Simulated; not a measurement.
# Fe2O4, r2SCAN +U with spin-orbit coupling: a self-consistent calculation at fixed positions

Program: an electronic-structure code (development build), plane waves with its own PAW datasets. The cell is a known structure type with other elements put in, at an estimated volume. It was generated, and needn't be a real material.

## Input

Lengths are in Å, energies in eV and positions fractional. Keys for the starting density, mixing and convergence are left out.

```yaml
crystal:
  lattice:
    - [4.45488212, 0.0, 0.0]
    - [0.0, 4.45488212, 0.0]
    - [0.0, 0.0, 2.92842423]
  atoms:
    - { symbol: Fe, position: [0.0, 0.0, 0.0] }
    - { symbol: Fe, position: [0.5, 0.5, 0.5] }
    - { symbol: O, position: [0.304, 0.304, 0.0] }
    - { symbol: O, position: [0.696, 0.696, 0.0] }
    - { symbol: O, position: [0.804, 0.196, 0.5] }
    - { symbol: O, position: [0.196, 0.804, 0.5] }
kpoints:
  mp_grid: { grid: [4, 4, 6], shift: [0.0, 0.0, 0.5] }
magnetization:
  noncollinear: true
  spin_orbit: true
scf:
  occupations: { method: fermi_dirac, width: 0.0167 }
hamiltonian:
  pseudopotentials: { kind: paw_fr }
  xc: r2scan
  hubbard:
    projectors: all-electron-ortho-atomic
    sites: [{ species: Fe, l: d, u: 3.19, j: 0.32 }]
    double_counting: amf
basis:
  ecutwfc: 500
```

## Result

- Free energy: -11241.4988 eV per cell, -1873.5831 eV per atom (its zero depends on the PAW datasets)
- Energy extrapolated to zero smearing: -11241.4977 eV per cell
- Valence electrons: 56
- k-points at the start of the run: 18
- Spin: spinor wavefunctions, with every site's spin moment under 0.01 μB

Electrons near each atom are the smooth valence density's integral over a sphere (radii in Å: Fe 1.40, O 0.95). The spheres may overlap, only waves up to 11 Å⁻¹ are summed, and the values aren't ionic charges.

| Atom | Electrons |
|---|---|
| Fe 1 | 16.74 |
| Fe 2 | 16.74 |
| O 3 | 5.66 |
| O 4 | 5.66 |
| O 5 | 5.66 |
| O 6 | 5.66 |

Eigenvalues of the Hubbard occupation matrices (spin and orbital together):

- Fe 1 3d: 0.31 0.31 0.36 0.36 0.54 0.54 0.88 0.88 0.99 0.99
- Fe 2 3d: 0.31 0.31 0.36 0.36 0.54 0.54 0.88 0.88 0.99 0.99

Long-wave Fourier components of the smooth valence density, as its integral over the cell times exp(-iG·r), in electrons:

| h k l | d, Å | Re | Im |
|---|---|---|---|
| 1 1 0 | 3.150 | 25.0 | 0.00 |
| 1 -1 0 | 3.150 | 25.0 | 0.00 |
| 0 1 1 | 2.447 | 14.7 | 0.00 |
| 0 1 -1 | 2.447 | 14.7 | 0.00 |
| 1 0 1 | 2.447 | 14.7 | 0.00 |
| 1 0 -1 | 2.447 | 14.7 | 0.00 |
| 0 2 0 | 2.227 | 7.76 | 0.00 |
| 2 0 0 | 2.227 | 7.76 | 0.00 |
| 1 1 1 | 2.145 | -11.6 | 0.00 |
| 1 1 -1 | 2.145 | -11.6 | 0.00 |
| 1 -1 1 | 2.145 | 11.6 | 0.00 |
| 1 -1 -1 | 2.145 | 11.6 | 0.00 |
| 1 2 0 | 1.992 | 7.11 | 0.00 |
| 1 -2 0 | 1.992 | -7.11 | 0.00 |

A later search on this cell and these settings reached a state 291 meV per atom lower, so the state above isn't the ground state.
